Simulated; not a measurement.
# ZnPtC6N6, r2SCAN: a self-consistent calculation at fixed positions

Program: an electronic-structure code (development build), plane waves with its own PAW datasets. The cell is disordered. It was generated, and needn't be a real material.

## Input

Lengths are in Å, energies in eV and positions fractional. Keys for the starting density, mixing and convergence are left out.

```yaml
crystal:
  lattice:
    - [6.356682, 0.855941, 0.535671]
    - [0.392361, 7.149406, 0.767843]
    - [0.982521, 0.741637, 7.030922]
  atoms:
    - { symbol: Zn, position: [0.958322, 0.213343, 0.535518] }
    - { symbol: Pt, position: [0.532218, 0.064082, 0.374517] }
    - { symbol: C, position: [0.696917, 0.607448, 0.386932] }
    - { symbol: C, position: [0.933291, 0.235322, 0.071366] }
    - { symbol: C, position: [0.494078, 0.663981, 0.080639] }
    - { symbol: C, position: [0.157128, 0.604157, 0.506262] }
    - { symbol: C, position: [0.414941, 0.695686, 0.714395] }
    - { symbol: C, position: [0.809325, 0.530723, 0.793794] }
    - { symbol: "N", position: [0.680386, 0.908098, 0.780246] }
    - { symbol: "N", position: [0.231766, 0.401498, 0.149555] }
    - { symbol: "N", position: [0.592563, 0.231487, 0.917194] }
    - { symbol: "N", position: [0.172005, 0.919718, 0.229444] }
    - { symbol: "N", position: [0.888368, 0.829147, 0.068663] }
    - { symbol: "N", position: [0.233238, 0.023601, 0.844387] }
kpoints:
  mp_grid: { grid: [3, 3, 3], shift: [0.5, 0.5, 0.0] }
magnetization:
  spin_polarized: false
scf:
  occupations: { method: fermi_dirac, width: 0.0131 }
  lower_state_search: "off"
hamiltonian:
  pseudopotentials: { kind: paw }
  xc: r2scan
total_charge: 1
basis:
  ecutwfc: 500
```

## Result

- Free energy: -19601.1910 eV per cell, -1400.0851 eV per atom (its zero depends on the PAW datasets)
- Energy extrapolated to zero smearing: -19601.1846 eV per cell
- Valence electrons: 83
- k-points at the start of the run: 14
- Spin: not polarised

Electrons near each atom are the smooth valence density's integral over a sphere (radii in Å: Zn 1.40, Pt 1.40, C 1.06, N 1.02). The spheres may overlap, only waves up to 11 Å⁻¹ are summed, and the values aren't ionic charges.

| Atom | Electrons |
|---|---|
| Zn 1 | 10.45 |
| Pt 2 | 16.26 |
| C 3 | 2.75 |
| C 4 | 2.72 |
| C 5 | 2.70 |
| C 6 | 2.73 |
| C 7 | 2.74 |
| C 8 | 2.77 |
| N 9 | 4.00 |
| N 10 | 3.99 |
| N 11 | 3.97 |
| N 12 | 4.00 |
| N 13 | 3.95 |
| N 14 | 3.97 |

Long-wave Fourier components of the smooth valence density, as its integral over the cell times exp(-iG·r), in electrons:

| h k l | d, Å | Re | Im |
|---|---|---|---|
| 0 1 0 | 6.950 | 17.2 | -8.27 |
| 0 0 1 | 6.832 | -6.73 | -7.19 |
| 1 0 0 | 6.188 | -5.46 | 5.42 |
| 0 1 1 | 5.376 | -7.93 | 2.49 |
| 1 0 1 | 5.119 | -3.90 | 2.72 |
| 1 1 0 | 5.017 | -6.35 | -3.32 |
| 1 1 1 | 4.753 | 14.1 | 9.59 |
| 0 1 -1 | 4.487 | -3.30 | 12.9 |
| 1 -1 0 | 4.307 | -10.1 | 6.46 |
| 1 0 -1 | 4.192 | 4.92 | -6.89 |
| 1 -1 1 | 3.689 | 9.32 | -4.22 |
| 1 -1 -1 | 3.600 | 15.9 | -11.0 |
| 1 1 -1 | 3.579 | -3.99 | -1.15 |
| 0 2 0 | 3.475 | 1.02 | -11.5 |

This state isn't known to be the ground state.
